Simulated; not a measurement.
# Si2Be, PBE: a self-consistent calculation at fixed positions

Program: an electronic-structure code (development build), plane waves with its own PAW datasets. The cell is a known structure type with other elements put in, at an estimated volume. It was generated, and needn't be a real material.

## Input

Lengths are in Å, energies in eV and positions fractional. Keys for the starting density, mixing and convergence are left out.

```yaml
crystal:
  lattice:
    - [0.0, 3.049212, 0.0]
    - [3.049212, 0.0, 0.0]
    - [1.524606, 1.524606, -3.714454]
  atoms:
    - { symbol: Si, position: [0.3347, 0.3347, 0.3306] }
    - { symbol: Si, position: [0.6653, 0.6653, 0.6694] }
    - { symbol: Be, position: [0.0, 0.0, 0.0] }
kpoints:
  mp_grid: { grid: [6, 6, 5], shift: [0.0, 0.0, 0.0] }
magnetization:
  spin_polarized: false
scf:
  occupations: { method: fermi_dirac, width: 0.0217 }
  lower_state_search: "off"
hamiltonian:
  pseudopotentials: { kind: paw }
  xc: pbe
basis:
  ecutwfc: 420
```

## Result

- Free energy: -1362.8701 eV per cell, -454.2900 eV per atom (its zero depends on the PAW datasets)
- Energy extrapolated to zero smearing: -1362.8692 eV per cell
- Valence electrons: 10
- k-points at the start of the run: 55
- Spin: not polarised

Electrons near each atom are the smooth valence density's integral over a sphere (radii in Å: Si 1.40, Be 1.31). The spheres may overlap, only waves up to 11 Å⁻¹ are summed, and the values aren't ionic charges.

| Atom | Electrons |
|---|---|
| Si 1 | 3.75 |
| Si 2 | 3.75 |
| Be 3 | 2.17 |

Long-wave Fourier components of the smooth valence density, as its integral over the cell times exp(-iG·r), in electrons:

| h k l | d, Å | Re | Im |
|---|---|---|---|
| 0 0 1 | 3.715 | -0.79 | 0.00 |
| 0 1 0 | 2.821 | -0.42 | 0.00 |
| 0 1 1 | 2.821 | -0.42 | 0.00 |
| 1 0 0 | 2.821 | -0.42 | 0.00 |
| 1 0 1 | 2.821 | -0.42 | 0.00 |
| 1 1 1 | 2.156 | 0.42 | 0.00 |
| 1 -1 0 | 2.156 | 0.42 | 0.00 |
| 0 1 2 | 1.922 | -0.12 | 0.00 |
| 0 1 -1 | 1.922 | -0.12 | 0.00 |
| 1 0 2 | 1.922 | -0.12 | 0.00 |
| 1 0 -1 | 1.922 | -0.12 | 0.00 |
| 1 1 0 | 1.865 | 0.05 | 0.00 |
| 1 1 2 | 1.865 | 0.05 | 0.00 |
| 1 -1 1 | 1.865 | 0.05 | 0.00 |

This state isn't known to be the ground state.
